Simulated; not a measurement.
# Bi4La2Au2, r2SCAN: a self-consistent calculation at fixed positions

Program: an electronic-structure code (development build), plane waves with its own PAW datasets. The cell is strained, with displaced atoms. It was generated, and needn't be a real material.

## Input

Lengths are in Å, energies in eV and positions fractional. Keys for the starting density, mixing and convergence are left out.

```yaml
crystal:
  lattice:
    - [4.503563, -0.010868, -0.015553]
    - [-0.010868, 4.497454, 0.037488]
    - [-0.033427, 0.080571, 9.845344]
  atoms:
    - { symbol: Bi, position: [0.259573, 0.255016, 0.820229] }
    - { symbol: Bi, position: [0.748422, 0.759722, 0.179931] }
    - { symbol: La, position: [0.745697, 0.757217, 0.765243] }
    - { symbol: La, position: [0.247587, 0.248426, 0.234719] }
    - { symbol: Bi, position: [0.743239, 0.256833, 0.503161] }
    - { symbol: Bi, position: [0.242994, 0.759259, 0.494101] }
    - { symbol: Au, position: [0.762291, 0.254588, 0.999631] }
    - { symbol: Au, position: [0.252094, 0.765378, 0.99219] }
kpoints:
  mp_grid: { grid: [4, 4, 2], shift: [0.5, 0.0, 0.5] }
magnetization:
  spin_polarized: false
scf:
  occupations: { method: fermi_dirac }
  lower_state_search: "off"
hamiltonian:
  pseudopotentials: { kind: paw }
  xc: r2scan
basis:
  ecutwfc: 500
```

## Result

- Free energy: -88505.4642 eV per cell, -11063.1830 eV per atom (its zero depends on the PAW datasets)
- Energy extrapolated to zero smearing: -88505.4247 eV per cell
- Valence electrons: 120
- k-points at the start of the run: 16
- Spin: not polarised

Electrons near each atom are the smooth valence density's integral over a sphere (radii in Å: Bi 1.40, La 1.40, Au 1.40). The spheres may overlap, only waves up to 11 Å⁻¹ are summed, and the values aren't ionic charges.

| Atom | Electrons |
|---|---|
| Bi 1 | 13.08 |
| Bi 2 | 13.06 |
| La 3 | 8.29 |
| La 4 | 8.28 |
| Bi 5 | 12.95 |
| Bi 6 | 12.95 |
| Au 7 | 18.02 |
| Au 8 | 18.03 |

Long-wave Fourier components of the smooth valence density, as its integral over the cell times exp(-iG·r), in electrons:

| h k l | d, Å | Re | Im |
|---|---|---|---|
| 0 0 1 | 9.844 | 22.0 | 0.68 |
| 0 0 2 | 4.922 | 25.5 | 2.02 |
| 1 0 0 | 4.503 | 0.14 | -0.02 |
| 0 1 0 | 4.497 | 1.89 | -0.09 |
| 0 1 1 | 4.116 | 7.53 | -0.70 |
| 1 0 -1 | 4.106 | -6.13 | 0.74 |
| 1 0 1 | 4.085 | 7.33 | -0.79 |
| 0 1 -1 | 4.065 | -5.58 | 0.55 |
| 0 1 2 | 3.348 | 10.1 | -0.57 |
| 1 0 -2 | 3.334 | -12.7 | 0.38 |
| 1 0 2 | 3.311 | 15.1 | -0.34 |
| 0 1 -2 | 3.293 | -8.87 | 0.28 |
| 0 0 3 | 3.281 | -11.5 | 1.54 |
| 1 -1 0 | 3.190 | -16.0 | -1.33 |

This state isn't known to be the ground state.
